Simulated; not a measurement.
# O2, PBE: a self-consistent calculation at fixed positions

Program: an electronic-structure code (development build), plane waves with its own PAW datasets. The system is an isolated atom, molecule or cluster in a periodic box.

## Input

Lengths are in Å, energies in eV and positions fractional. Keys for the starting density, mixing and convergence are left out.

```yaml
crystal:
  lattice:
    - [7.028139, 0.0, 0.0]
    - [0.0, 10.086994, 0.0]
    - [0.0, 0.0, 8.255535]
  atoms:
    - { symbol: O, position: [0.057667, 0.957772, 0.781123] }
    - { symbol: O, position: [0.047077, 0.013227, 0.588816] }
kpoints:
  mp_grid: { grid: [1, 1, 1], shift: [0.0, 0.0, 0.0] }
magnetization:
  spin_polarized: false
scf:
  occupations: { method: fermi_dirac }
  lower_state_search: "off"
hamiltonian:
  pseudopotentials: { kind: paw }
  xc: pbe
basis:
  ecutwfc: 420
```

## Result

- Free energy: -1126.0544 eV per cell, -563.0272 eV per atom (its zero depends on the PAW datasets)
- Energy extrapolated to zero smearing: -1125.9157 eV per cell
- Valence electrons: 12
- k-points at the start of the run: 1
- Spin: not polarised

Electrons near each atom are the smooth valence density's integral over a sphere (radii in Å: O 0.95). The spheres may overlap, only waves up to 11 Å⁻¹ are summed, and the values aren't ionic charges.

| Atom | Electrons |
|---|---|
| O 1 | 5.11 |
| O 2 | 5.11 |

Long-wave Fourier components of the smooth valence density, as its integral over the cell times exp(-iG·r), in electrons:

| h k l | d, Å | Re | Im |
|---|---|---|---|
| 0 1 0 | 10.087 | 11.4 | 1.04 |
| 0 0 1 | 8.255 | -3.74 | 8.64 |
| 1 0 0 | 7.028 | 10.6 | -3.60 |
| 0 1 1 | 6.389 | -4.80 | 8.79 |
| 0 1 -1 | 6.389 | -2.46 | -7.49 |
| 1 1 0 | 5.766 | 10.4 | -2.52 |
| 1 -1 0 | 5.766 | 9.64 | -4.31 |
| 1 0 1 | 5.351 | -0.68 | 8.54 |
| 1 0 -1 | 5.351 | -6.02 | -6.63 |
| 0 2 0 | 5.043 | 9.67 | 1.78 |
| 1 1 1 | 4.727 | -1.56 | 9.06 |
| 1 1 -1 | 4.727 | -4.57 | -6.05 |
| 1 -1 1 | 4.727 | 0.08 | 7.11 |
| 1 -1 -1 | 4.727 | -6.98 | -6.40 |

This state isn't known to be the ground state.
